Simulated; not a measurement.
# Ga4S4, PBE with spin-orbit coupling: a self-consistent calculation at fixed positions

Program: an electronic-structure code (development build), plane waves with its own PAW datasets. The cell is a known structure type with other elements put in, at an estimated volume. It was generated, and needn't be a real material.

## Input

Lengths are in Å, energies in eV and positions fractional. Keys for the starting density, mixing and convergence are left out.

```yaml
crystal:
  lattice:
    - [4.29776, 0.0, 0.0]
    - [0.0, 10.434563, 0.0]
    - [0.0, 0.0, 3.648099]
  atoms:
    - { symbol: Ga, position: [0.106, 0.121, 0.25] }
    - { symbol: Ga, position: [0.894, 0.879, 0.75] }
    - { symbol: Ga, position: [0.606, 0.379, 0.75] }
    - { symbol: Ga, position: [0.394, 0.621, 0.25] }
    - { symbol: S, position: [0.503, 0.852, 0.25] }
    - { symbol: S, position: [0.497, 0.148, 0.75] }
    - { symbol: S, position: [0.003, 0.648, 0.75] }
    - { symbol: S, position: [0.997, 0.352, 0.25] }
kpoints:
  mp_grid: { grid: [4, 2, 5], shift: [0.0, 0.0, 0.0] }
magnetization:
  noncollinear: true
  spin_orbit: true
scf:
  occupations: { method: fermi_dirac }
hamiltonian:
  pseudopotentials: { kind: paw_fr }
  xc: pbe
basis:
  ecutwfc: 420
```

## Result

- Free energy: -18742.5459 eV per cell, -2342.8182 eV per atom (its zero depends on the PAW datasets)
- Energy extrapolated to zero smearing: -18742.4805 eV per cell
- Valence electrons: 76
- k-points at the start of the run: 18
- Spin: spinor wavefunctions, with every site's spin moment under 0.01 μB

Electrons near each atom are the smooth valence density's integral over a sphere (radii in Å: Ga 1.40, S 1.32). The spheres may overlap, only waves up to 11 Å⁻¹ are summed, and the values aren't ionic charges.

| Atom | Electrons |
|---|---|
| Ga 1 | 11.81 |
| Ga 2 | 11.81 |
| Ga 3 | 11.81 |
| Ga 4 | 11.81 |
| S 5 | 5.27 |
| S 6 | 5.27 |
| S 7 | 5.27 |
| S 8 | 5.27 |

Long-wave Fourier components of the smooth valence density, as its integral over the cell times exp(-iG·r), in electrons:

| h k l | d, Å | Re | Im |
|---|---|---|---|
| 0 2 0 | 5.217 | -2.91 | 0.00 |
| 1 1 0 | 3.974 | 14.4 | 0.00 |
| 1 -1 0 | 3.974 | 14.4 | 0.00 |
| 1 2 0 | 3.317 | -23.6 | 0.00 |
| 1 -2 0 | 3.317 | 23.6 | 0.00 |
| 0 2 1 | 2.990 | -26.0 | 0.00 |
| 0 2 -1 | 2.990 | 26.0 | 0.00 |
| 1 0 1 | 2.781 | -21.1 | 0.00 |
| 1 0 -1 | 2.781 | 21.1 | 0.00 |
| 1 3 0 | 2.704 | -9.27 | 0.00 |
| 1 -3 0 | 2.704 | -9.27 | 0.00 |
| 1 1 1 | 2.687 | -25.2 | 0.00 |
| 1 1 -1 | 2.687 | 25.2 | 0.00 |
| 1 -1 1 | 2.687 | 25.2 | 0.00 |

This state isn't known to be the ground state.
